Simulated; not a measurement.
# Y2Rh4, a composed functional: a self-consistent calculation at fixed positions

Program: an electronic-structure code (development build), plane waves with its own PAW datasets. The cell is a known structure type with other elements put in, at an estimated volume. It was generated, and needn't be a real material.

## Input

Lengths are in Å, energies in eV and positions fractional. Keys for the starting density, mixing and convergence are left out.

```yaml
crystal:
  lattice:
    - [0.0, 3.641851, 3.641851]
    - [3.641851, 0.0, 3.641851]
    - [3.641851, 3.641851, 0.0]
  atoms:
    - { symbol: "Y", position: [0.0, 0.0, 0.0] }
    - { symbol: "Y", position: [0.25, 0.25, 0.25] }
    - { symbol: Rh, position: [0.625, 0.625, 0.625] }
    - { symbol: Rh, position: [0.125, 0.625, 0.625] }
    - { symbol: Rh, position: [0.625, 0.625, 0.125] }
    - { symbol: Rh, position: [0.625, 0.125, 0.625] }
kpoints:
  mp_grid: { grid: [3, 3, 3], shift: [0, 0, 0] }
magnetization:
  spin_polarized: false
scf:
  occupations: { method: methfessel_paxton, width: 0.0734 }
hamiltonian:
  pseudopotentials: { kind: paw }
  xc:
    exchange: pbe
    correlation: pbe
    exx: { coeff: 0.209, omega: 0.282 }
basis:
  ecutwfc: 420
```

## Result

The hybrid ran on the mesh above. Its free energy and density were then corrected to a 4×4×4 mesh, by adding the change that a PBE run showed between the two meshes.

- Free energy: -33323.3988 eV per cell, -5553.8998 eV per atom (its zero depends on the PAW datasets)
- Valence electrons: 90
- k-points at the start of the run: 4
- Spin: not polarised

Electrons near each atom are the smooth valence density's integral over a sphere (radii in Å: Y 1.40, Rh 1.40). The spheres may overlap, only waves up to 11 Å⁻¹ are summed, and the values aren't ionic charges.

| Atom | Electrons |
|---|---|
| Y 1 | 9.06 |
| Y 2 | 9.06 |
| Rh 3 | 16.67 |
| Rh 4 | 16.67 |
| Rh 5 | 16.67 |
| Rh 6 | 16.67 |

Long-wave Fourier components of the smooth valence density, as its integral over the cell times exp(-iG·r), in electrons:

| h k l | d, Å | Re | Im |
|---|---|---|---|
| 0 0 1 | 4.205 | -11.7 | 11.7 |
| 0 1 0 | 4.205 | -11.7 | 11.7 |
| 1 0 0 | 4.205 | -11.7 | 11.7 |
| 1 1 1 | 4.205 | -11.7 | -11.7 |
| 0 1 -1 | 2.575 | 8.49 | 0.00 |
| 1 0 -1 | 2.575 | 8.49 | 0.00 |
| 1 1 2 | 2.575 | 8.49 | 0.00 |
| 1 2 1 | 2.575 | 8.49 | 0.00 |
| 1 -1 0 | 2.575 | 8.49 | 0.00 |
| 2 1 1 | 2.575 | 8.49 | 0.00 |
| 0 1 2 | 2.196 | 14.2 | 14.2 |
| 0 2 1 | 2.196 | 14.2 | 14.2 |
| 1 0 2 | 2.196 | 14.2 | 14.2 |
| 1 1 -1 | 2.196 | 14.2 | -14.2 |

This state isn't known to be the ground state.
